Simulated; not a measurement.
# CaF2, PBE: a self-consistent calculation at fixed positions

Program: an electronic-structure code (development build), plane waves with its own PAW datasets. The cell is strained, with displaced atoms. It was generated, and needn't be a real material.

## Input

Lengths are in Å, energies in eV and positions fractional. Keys for the starting density, mixing and convergence are left out.

```yaml
crystal:
  lattice:
    - [0.006529, 2.760262, 2.64962]
    - [2.67567, 0.079483, 2.576666]
    - [2.798605, 2.810244, -0.043453]
  atoms:
    - { symbol: Ca, position: [0.05467, 0.963432, 0.972943] }
    - { symbol: F, position: [0.269886, 0.279861, 0.207726] }
    - { symbol: F, position: [0.783583, 0.781071, 0.71517] }
kpoints:
  mp_grid: { grid: [6, 6, 6], shift: [0.5, 0.5, 0.5] }
magnetization:
  spin_polarized: false
scf:
  occupations: { method: fermi_dirac }
  lower_state_search: "off"
hamiltonian:
  pseudopotentials: { kind: paw }
  xc: pbe
basis:
  ecutwfc: 420
```

## Result

- Free energy: -3439.5594 eV per cell, -1146.5198 eV per atom (its zero depends on the PAW datasets)
- Energy extrapolated to zero smearing: -3439.5594 eV per cell
- Valence electrons: 24
- k-points at the start of the run: 108
- Spin: not polarised

Electrons near each atom are the smooth valence density's integral over a sphere (radii in Å: Ca 1.40, F 0.96). The spheres may overlap, only waves up to 11 Å⁻¹ are summed, and the values aren't ionic charges.

| Atom | Electrons |
|---|---|
| Ca 1 | 8.66 |
| F 2 | 6.76 |
| F 3 | 6.75 |

Long-wave Fourier components of the smooth valence density, as its integral over the cell times exp(-iG·r), in electrons:

| h k l | d, Å | Re | Im |
|---|---|---|---|
| 0 0 1 | 3.203 | 6.16 | 1.08 |
| 1 1 1 | 3.134 | 5.08 | 0.41 |
| 1 0 0 | 3.129 | 6.02 | -2.05 |
| 0 1 0 | 3.016 | 5.59 | 1.27 |
| 1 0 1 | 2.743 | -5.35 | -1.69 |
| 0 1 1 | 2.730 | -5.71 | 1.51 |
| 1 1 0 | 2.633 | -4.59 | 3.04 |
| 1 1 2 | 1.983 | 11.3 | 1.78 |
| 1 0 -1 | 1.938 | 10.1 | -4.77 |
| 2 1 1 | 1.911 | 10.5 | -3.08 |
| 1 -1 0 | 1.890 | 10.3 | -1.59 |
| 0 1 -1 | 1.888 | 10.1 | -2.97 |
| 1 2 1 | 1.855 | 10.0 | -1.34 |
| 0 1 2 | 1.682 | 1.90 | 1.33 |

This state isn't known to be the ground state.
